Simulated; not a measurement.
# Co2, PBE: a self-consistent calculation at fixed positions

Program: an electronic-structure code (development build), plane waves with its own PAW datasets. The system is an isolated atom, molecule or cluster in a periodic box.

## Input

Lengths are in Å, energies in eV and positions fractional. Keys for the starting density, mixing and convergence are left out.

```yaml
crystal:
  lattice:
    - [13.195118, 0.0, 0.0]
    - [0.0, 11.21179, 0.0]
    - [0.0, 0.0, 9.73372]
  atoms:
    - { symbol: Co, position: [0.667805, 0.32774, 0.805328] }
    - { symbol: Co, position: [0.572898, 0.072372, 0.954449] }
kpoints:
  mp_grid: { grid: [1, 1, 1], shift: [0.0, 0.0, 0.0] }
magnetization:
  spin_polarized: false
scf:
  occupations: { method: gaussian, width: 0.0191 }
  lower_state_search: "off"
hamiltonian:
  pseudopotentials: { kind: paw }
  xc: pbe
basis:
  ecutwfc: 420
```

## Result

- Free energy: -10239.7866 eV per cell, -5119.8933 eV per atom (its zero depends on the PAW datasets)
- Energy extrapolated to zero smearing: -10239.7604 eV per cell
- Valence electrons: 34
- k-points at the start of the run: 1
- Spin: not polarised

Electrons near each atom are the smooth valence density's integral over a sphere (radii in Å: Co 1.39). The spheres may overlap, only waves up to 11 Å⁻¹ are summed, and the values aren't ionic charges.

| Atom | Electrons |
|---|---|
| Co 1 | 15.75 |
| Co 2 | 15.75 |

Long-wave Fourier components of the smooth valence density, as its integral over the cell times exp(-iG·r), in electrons:

| h k l | d, Å | Re | Im |
|---|---|---|---|
| 1 0 0 | 13.195 | -23.2 | 21.9 |
| 0 1 0 | 11.212 | 7.14 | -22.0 |
| 0 0 1 | 9.734 | 21.3 | 20.1 |
| 1 1 0 | 8.544 | 6.38 | 13.5 |
| 1 -1 0 | 8.544 | -24.9 | -13.6 |
| 1 0 1 | 7.833 | -31.7 | 0.05 |
| 1 0 -1 | 7.833 | -1.39 | 23.2 |
| 0 1 1 | 7.350 | 26.4 | -14.5 |
| 0 1 -1 | 7.350 | -4.13 | -8.76 |
| 2 0 0 | 6.598 | 1.52 | -26.0 |
| 1 1 1 | 6.421 | -7.78 | 24.1 |
| 1 1 -1 | 6.421 | 0.33 | 0.13 |
| 1 -1 1 | 6.421 | -5.52 | -16.9 |
| 1 -1 -1 | 6.421 | -30.3 | 7.86 |

This state isn't known to be the ground state.
